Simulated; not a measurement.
# Rh2SrCo2, PBE: a self-consistent calculation at fixed positions

Program: an electronic-structure code (development build), plane waves with its own PAW datasets. The cell is a known structure type with other elements put in, then strained and with its atoms displaced. It was generated, and needn't be a real material.

## Input

Lengths are in Å, energies in eV and positions fractional. Keys for the starting density, mixing and convergence are left out.

```yaml
crystal:
  lattice:
    - [0.012655, 3.898663, -0.057759]
    - [4.04342, 0.012655, 0.04367]
    - [1.967751, 2.035394, -5.125849]
  atoms:
    - { symbol: Rh, position: [0.422264, 0.381036, 0.238613] }
    - { symbol: Rh, position: [0.622048, 0.611571, 0.784804] }
    - { symbol: Sr, position: [0.010655, 0.986929, 0.998093] }
    - { symbol: Co, position: [0.807245, 0.300571, 0.471263] }
    - { symbol: Co, position: [0.225085, 0.696784, 0.523049] }
kpoints:
  mp_grid: { grid: [5, 5, 4], shift: [0.0, 0.5, 0.0] }
magnetization:
  spin_polarized: false
scf:
  occupations: { method: fermi_dirac }
  lower_state_search: "off"
hamiltonian:
  pseudopotentials: { kind: paw }
  xc: pbe
basis:
  ecutwfc: 420
```

## Result

- Free energy: -26600.4315 eV per cell, -5320.0863 eV per atom (its zero depends on the PAW datasets)
- Energy extrapolated to zero smearing: -26600.2862 eV per cell
- Valence electrons: 78
- k-points at the start of the run: 51
- Spin: not polarised

Electrons near each atom are the smooth valence density's integral over a sphere (radii in Å: Rh 1.40, Sr 1.40, Co 1.39). The spheres may overlap, only waves up to 11 Å⁻¹ are summed, and the values aren't ionic charges.

| Atom | Electrons |
|---|---|
| Rh 1 | 16.66 |
| Rh 2 | 16.57 |
| Sr 3 | 8.27 |
| Co 4 | 16.96 |
| Co 5 | 16.95 |

Long-wave Fourier components of the smooth valence density, as its integral over the cell times exp(-iG·r), in electrons:

| h k l | d, Å | Re | Im |
|---|---|---|---|
| 0 0 1 | 5.116 | -18.4 | -0.74 |
| 0 1 0 | 3.789 | -21.9 | -0.01 |
| 0 1 1 | 3.731 | -8.66 | 1.62 |
| 1 0 1 | 3.679 | -13.7 | 3.54 |
| 1 0 0 | 3.606 | -6.94 | 1.67 |
| 1 1 1 | 2.816 | 1.90 | -2.02 |
| 1 -1 0 | 2.796 | -0.14 | -1.21 |
| 0 1 -1 | 2.636 | 25.2 | 1.18 |
| 1 0 2 | 2.606 | 13.2 | -3.28 |
| 0 1 2 | 2.578 | 13.5 | -0.82 |
| 0 0 2 | 2.558 | 7.97 | 3.48 |
| 1 0 -1 | 2.529 | 2.78 | 0.30 |
| 1 -1 1 | 2.493 | 26.3 | -2.71 |
| 1 1 2 | 2.473 | 26.4 | -1.43 |

This state isn't known to be the ground state.
